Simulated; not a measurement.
# ScIr3B, r2SCAN: a self-consistent calculation at fixed positions

Program: an electronic-structure code (development build), plane waves with its own PAW datasets. The cell is a known structure type with other elements put in, then strained and with its atoms displaced. It was generated, and needn't be a real material.

## Input

Lengths are in Å, energies in eV and positions fractional. Keys for the starting density, mixing and convergence are left out.

```yaml
crystal:
  lattice:
    - [4.084901, 0.037631, -0.070394]
    - [0.037631, 4.189929, 0.019473]
    - [-0.070394, 0.019473, 4.225702]
  atoms:
    - { symbol: Sc, position: [0.010135, 0.030865, 0.991063] }
    - { symbol: Ir, position: [0.008005, 0.520007, 0.527201] }
    - { symbol: Ir, position: [0.49282, 0.040796, 0.473033] }
    - { symbol: Ir, position: [0.526934, 0.528414, 0.020849] }
    - { symbol: B, position: [0.492039, 0.473818, 0.524262] }
kpoints:
  mp_grid: { grid: [5, 4, 4], shift: [0.0, 0.0, 0.0] }
magnetization:
  spin_polarized: false
scf:
  occupations: { method: gaussian, width: 0.0636 }
  lower_state_search: "off"
hamiltonian:
  pseudopotentials: { kind: paw }
  xc: r2scan
basis:
  ecutwfc: 500
```

## Result

- Free energy: -38145.9261 eV per cell, -7629.1852 eV per atom (its zero depends on the PAW datasets)
- Energy extrapolated to zero smearing: -38145.9230 eV per cell
- Valence electrons: 65
- k-points at the start of the run: 42
- Spin: not polarised

Electrons near each atom are the smooth valence density's integral over a sphere (radii in Å: Sc 1.40, Ir 1.40, B 1.15). The spheres may overlap, only waves up to 11 Å⁻¹ are summed, and the values aren't ionic charges.

| Atom | Electrons |
|---|---|
| Sc 1 | 9.55 |
| Ir 2 | 16.24 |
| Ir 3 | 16.29 |
| Ir 4 | 16.14 |
| B 5 | 4.03 |

Long-wave Fourier components of the smooth valence density, as its integral over the cell times exp(-iG·r), in electrons:

| h k l | d, Å | Re | Im |
|---|---|---|---|
| 0 0 1 | 4.224 | -6.55 | -0.91 |
| 0 1 0 | 4.189 | -7.04 | -1.27 |
| 1 0 0 | 4.083 | -6.50 | 0.31 |
| 0 1 1 | 2.989 | -2.35 | 0.19 |
| 1 0 -1 | 2.987 | -2.43 | -2.50 |
| 0 1 -1 | 2.960 | -1.73 | 3.96 |
| 1 1 0 | 2.951 | -2.80 | -0.78 |
| 1 -1 0 | 2.897 | -1.91 | -2.91 |
| 1 0 1 | 2.887 | -1.85 | 6.85 |
| 1 1 -1 | 2.439 | 26.6 | -6.61 |
| 1 -1 -1 | 2.424 | 27.0 | 4.37 |
| 1 1 1 | 2.399 | 25.5 | -7.56 |
| 1 -1 1 | 2.356 | 25.3 | 2.94 |
| 0 0 2 | 2.112 | 22.7 | -1.38 |

This state isn't known to be the ground state.
